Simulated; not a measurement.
# Ge4Ca2Be4, r2SCAN: a self-consistent calculation at fixed positions

Program: an electronic-structure code (development build), plane waves with its own PAW datasets. The cell matches entry 7222659 of the Crystallography Open Database, at 1.042 times its volume per atom.

## Input

Lengths are in Å, energies in eV and positions fractional. Keys for the starting density, mixing and convergence are left out.

```yaml
crystal:
  lattice:
    - [4.075137, 0.0, 0.0]
    - [0.0, 4.075137, 0.0]
    - [0.0, 0.0, 10.056059]
  atoms:
    - { symbol: Ge, position: [0.25, 0.25, 0.368] }
    - { symbol: Ge, position: [0.75, 0.75, 0.632] }
    - { symbol: Ca, position: [0.25, 0.25, 0.749] }
    - { symbol: Ca, position: [0.75, 0.75, 0.251] }
    - { symbol: Be, position: [0.25, 0.25, 0.108] }
    - { symbol: Be, position: [0.75, 0.75, 0.892] }
    - { symbol: Ge, position: [0.75, 0.25, 0.0] }
    - { symbol: Ge, position: [0.25, 0.75, 0.0] }
    - { symbol: Be, position: [0.75, 0.25, 0.5] }
    - { symbol: Be, position: [0.25, 0.75, 0.5] }
kpoints:
  mp_grid: { grid: [5, 5, 2], shift: [0.0, 0.0, 0.0] }
magnetization:
  spin_polarized: false
scf:
  occupations: { method: gaussian, width: 0.1202 }
  lower_state_search: "off"
hamiltonian:
  pseudopotentials: { kind: paw }
  xc: r2scan
basis:
  ecutwfc: 500
```

## Result

- Free energy: -21230.7695 eV per cell, -2123.0769 eV per atom (its zero depends on the PAW datasets)
- Energy extrapolated to zero smearing: -21230.7580 eV per cell
- Valence electrons: 84
- k-points at the start of the run: 12
- Spin: not polarised

Electrons near each atom are the smooth valence density's integral over a sphere (radii in Å: Ge 1.40, Ca 1.40, Be 1.31). The spheres may overlap, only waves up to 11 Å⁻¹ are summed, and the values aren't ionic charges.

| Atom | Electrons |
|---|---|
| Ge 1 | 13.11 |
| Ge 2 | 13.11 |
| Ca 3 | 8.49 |
| Ca 4 | 8.49 |
| Be 5 | 2.04 |
| Be 6 | 2.04 |
| Ge 7 | 13.21 |
| Ge 8 | 13.21 |
| Be 9 | 1.78 |
| Be 10 | 1.78 |

Long-wave Fourier components of the smooth valence density, as its integral over the cell times exp(-iG·r), in electrons:

| h k l | d, Å | Re | Im |
|---|---|---|---|
| 0 0 1 | 10.056 | 7.80 | 0.00 |
| 0 0 2 | 5.028 | 9.55 | 0.00 |
| 0 1 1 | 3.777 | -4.15 | 0.00 |
| 0 1 -1 | 3.777 | 4.15 | 0.00 |
| 1 0 1 | 3.777 | -4.15 | 0.00 |
| 1 0 -1 | 3.777 | 4.15 | 0.00 |
| 0 0 3 | 3.352 | 35.1 | 0.00 |
| 0 1 2 | 3.166 | 18.5 | 0.00 |
| 0 1 -2 | 3.166 | -18.5 | 0.00 |
| 1 0 2 | 3.166 | 18.5 | 0.00 |
| 1 0 -2 | 3.166 | -18.5 | 0.00 |
| 1 1 0 | 2.882 | -10.7 | 0.00 |
| 1 -1 0 | 2.882 | 10.7 | 0.00 |
| 1 1 1 | 2.770 | 29.6 | 0.00 |

This state isn't known to be the ground state.
